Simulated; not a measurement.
# V4Co4Si4, PBE: a self-consistent calculation at fixed positions

Program: an electronic-structure code (development build), plane waves with its own PAW datasets. The cell is strained, with displaced atoms. It was generated, and needn't be a real material.

## Input

Lengths are in Å, energies in eV and positions fractional. Keys for the starting density, mixing and convergence are left out.

```yaml
crystal:
  lattice:
    - [6.0341, 0.004961, -0.00145]
    - [0.002997, 3.614126, 0.006998]
    - [-0.00167, 0.013341, 6.89974]
  atoms:
    - { symbol: V, position: [0.027043, 0.261466, 0.823372] }
    - { symbol: V, position: [0.473978, 0.750523, 0.321752] }
    - { symbol: V, position: [0.52872, 0.244389, 0.68051] }
    - { symbol: V, position: [0.965176, 0.756796, 0.184259] }
    - { symbol: Co, position: [0.150346, 0.256253, 0.447447] }
    - { symbol: Co, position: [0.351758, 0.7596, 0.94188] }
    - { symbol: Co, position: [0.644596, 0.243291, 0.064414] }
    - { symbol: Co, position: [0.856925, 0.747427, 0.557648] }
    - { symbol: Si, position: [0.262104, 0.240917, 0.131858] }
    - { symbol: Si, position: [0.228954, 0.739357, 0.629138] }
    - { symbol: Si, position: [0.761691, 0.253495, 0.373729] }
    - { symbol: Si, position: [0.737163, 0.739123, 0.877648] }
kpoints:
  mp_grid: { grid: [3, 5, 3], shift: [0.5, 0.5, 0.5] }
magnetization:
  spin_polarized: false
scf:
  occupations: { method: fermi_dirac }
  lower_state_search: "off"
hamiltonian:
  pseudopotentials: { kind: paw }
  xc: pbe
basis:
  ecutwfc: 420
```

## Result

- Free energy: -34704.4729 eV per cell, -2892.0394 eV per atom (its zero depends on the PAW datasets)
- Energy extrapolated to zero smearing: -34704.3218 eV per cell
- Valence electrons: 136
- k-points at the start of the run: 23
- Spin: not polarised

Electrons near each atom are the smooth valence density's integral over a sphere (radii in Å: V 1.40, Co 1.39, Si 1.40). The spheres may overlap, only waves up to 11 Å⁻¹ are summed, and the values aren't ionic charges.

| Atom | Electrons |
|---|---|
| V 1 | 12.23 |
| V 2 | 12.23 |
| V 3 | 12.19 |
| V 4 | 12.25 |
| Co 5 | 17.27 |
| Co 6 | 17.21 |
| Co 7 | 17.27 |
| Co 8 | 17.26 |
| Si 9 | 4.04 |
| Si 10 | 4.14 |
| Si 11 | 4.11 |
| Si 12 | 4.04 |

Long-wave Fourier components of the smooth valence density, as the integral over the cell of the density times exp(-iG·r), in electrons:

| h k l | d, Å | Re | Im |
|---|---|---|---|
| 0 0 1 | 6.900 | -0.58 | -0.37 |
| 1 0 0 | 6.034 | 0.00 | 0.11 |
| 1 0 -1 | 4.543 | -17.7 | -0.55 |
| 1 0 1 | 4.541 | -15.1 | 1.12 |
| 0 1 0 | 3.614 | 0.55 | 0.01 |
| 0 0 2 | 3.450 | 16.7 | -0.70 |
| 0 1 1 | 3.207 | 10.8 | -0.77 |
| 0 1 -1 | 3.196 | -7.36 | 0.58 |
| 1 1 0 | 3.103 | -2.25 | 0.87 |
| 1 -1 0 | 3.098 | -1.41 | -0.51 |
| 2 0 0 | 3.017 | 13.1 | 0.51 |
| 1 0 -2 | 2.996 | -26.4 | -1.94 |
| 1 0 2 | 2.994 | 27.7 | -1.44 |
| 1 1 1 | 2.833 | 32.0 | -1.97 |

This state isn't known to be the ground state. Spin polarisation was switched off, and a magnetic state may lie much lower.
